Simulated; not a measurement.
# LaAl, a composed functional: a self-consistent calculation at fixed positions

Program: an electronic-structure code (development build), plane waves with its own PAW datasets. The system is an isolated atom, molecule or cluster in a periodic box.

## Input

Lengths are in Å, energies in eV and positions fractional. Keys for the starting density, mixing and convergence are left out.

```yaml
crystal:
  lattice:
    - [10.300546, 0.0, 0.0]
    - [0.0, 10.639082, 0.0]
    - [0.0, 0.0, 12.668432]
  atoms:
    - { symbol: La, position: [0.77393, 0.495279, 0.576924] }
    - { symbol: Al, position: [0.722553, 0.699787, 0.870732] }
kpoints:
  mp_grid: { grid: [1, 1, 1], shift: [0.0, 0.0, 0.0] }
magnetization:
  spin_polarized: false
scf:
  occupations: { method: gaussian, width: 0.0472 }
  lower_state_search: "off"
hamiltonian:
  pseudopotentials: { kind: paw }
  xc: { exchange: r2scan, correlation: pbe }
basis:
  ecutwfc: 500
```

## Result

- Free energy: -6796.2979 eV per cell, -3398.1490 eV per atom (its zero depends on the PAW datasets)
- Energy extrapolated to zero smearing: -6796.2973 eV per cell
- Valence electrons: 14
- k-points at the start of the run: 1
- Spin: not polarised

Electrons near each atom are the smooth valence density's integral over a sphere (radii in Å: La 1.40, Al 1.40). The spheres may overlap, only waves up to 11 Å⁻¹ are summed, and the values aren't ionic charges.

| Atom | Electrons |
|---|---|
| La 1 | 8.04 |
| Al 2 | 1.49 |

Long-wave Fourier components of the smooth valence density, as its integral over the cell times exp(-iG·r), in electrons:

| h k l | d, Å | Re | Im |
|---|---|---|---|
| 0 0 1 | 12.668 | -7.14 | 6.73 |
| 0 1 0 | 10.639 | -10.6 | 2.26 |
| 1 0 0 | 10.300 | 0.97 | 12.2 |
| 0 1 1 | 8.147 | 6.24 | -3.20 |
| 0 1 -1 | 8.147 | 9.03 | 6.62 |
| 1 0 1 | 7.992 | -7.37 | -5.89 |
| 1 0 -1 | 7.992 | 4.43 | -6.65 |
| 1 1 0 | 7.400 | -3.14 | -9.73 |
| 1 -1 0 | 7.400 | 0.75 | -8.92 |
| 1 1 1 | 6.390 | 4.23 | 4.78 |
| 1 1 -1 | 6.390 | -4.95 | 8.28 |
| 1 -1 1 | 6.390 | 6.74 | 7.72 |
| 1 -1 -1 | 6.390 | -1.51 | 6.29 |
| 0 0 2 | 6.334 | 4.48 | -5.05 |

This state isn't known to be the ground state.
